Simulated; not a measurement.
# Cr2F4, r2SCAN: a self-consistent calculation at fixed positions

Program: an electronic-structure code (development build), plane waves with its own PAW datasets. The cell is strained, with displaced atoms. It was generated, and needn't be a real material.

## Input

Lengths are in Å, energies in eV and positions fractional. Keys for the starting density, mixing and convergence are left out.

```yaml
crystal:
  lattice:
    - [4.714786, -0.044741, 0.067374]
    - [-0.044609, 4.62368, -0.066764]
    - [-0.345753, -0.045528, 3.517228]
  atoms:
    - { symbol: Cr, position: [0.010196, 0.023423, 0.008019], spin: 3.0 }
    - { symbol: Cr, position: [0.520038, 0.513947, 0.465214], spin: 3.0 }
    - { symbol: F, position: [0.29968, 0.277602, 0.030593], spin: 0.0 }
    - { symbol: F, position: [0.202873, 0.775822, 0.482463], spin: 0.0 }
    - { symbol: F, position: [0.732509, 0.674329, 0.935242], spin: 0.0 }
    - { symbol: F, position: [0.796595, 0.197181, 0.519971], spin: 0.0 }
kpoints:
  mp_grid: { grid: [4, 4, 5], shift: [0.5, 0.5, 0.5] }
magnetization:
  spin_polarized: true
scf:
  occupations: { method: fermi_dirac, width: 0.0139 }
hamiltonian:
  pseudopotentials: { kind: paw }
  xc: r2scan
basis:
  ecutwfc: 500
```

## Result

- Free energy: -10008.5702 eV per cell, -1668.0950 eV per atom (its zero depends on the PAW datasets)
- Energy extrapolated to zero smearing: -10008.5702 eV per cell
- Valence electrons: 56
- k-points at the start of the run: 40
- Spin: collinear
- Total spin moment of the cell: about 8.0 μB

Electrons near each atom are the smooth valence density's integral over a sphere (radii in Å: Cr 1.40, F 0.96). The spheres may overlap, only waves up to 11 Å⁻¹ are summed, and the values aren't ionic charges. The spin moments are the program's own, from other spheres that don't overlap.

| Atom | Electrons | Spin moment, μB |
|---|---|---|
| Cr 1 | 13.49 | 2.88 |
| Cr 2 | 13.37 | 3.08 |
| F 3 | 6.82 | 0.04 |
| F 4 | 6.75 | 0.03 |
| F 5 | 6.77 | 0.04 |
| F 6 | 6.77 | 0.04 |

Long-wave Fourier components of the smooth valence density, as its integral over the cell times exp(-iG·r), in electrons:

| h k l | d, Å | Re | Im |
|---|---|---|---|
| 1 0 0 | 4.698 | 1.13 | 0.97 |
| 0 1 0 | 4.622 | -1.00 | -1.00 |
| 0 0 1 | 3.521 | -0.30 | -1.40 |
| 1 -1 0 | 3.331 | 21.0 | -1.60 |
| 1 1 0 | 3.260 | 20.7 | -3.65 |
| 1 0 -1 | 2.938 | 16.9 | -3.44 |
| 0 1 -1 | 2.839 | 13.6 | -3.96 |
| 0 1 1 | 2.764 | 10.3 | -2.27 |
| 1 0 1 | 2.710 | 8.31 | -0.21 |
| 1 1 -1 | 2.491 | -18.5 | 1.71 |
| 1 -1 -1 | 2.469 | 17.3 | -0.63 |
| 1 -1 1 | 2.373 | 16.8 | -3.19 |
| 2 0 0 | 2.349 | -0.62 | -1.30 |
| 0 2 0 | 2.311 | 0.13 | -7.21 |

This state isn't known to be the ground state.
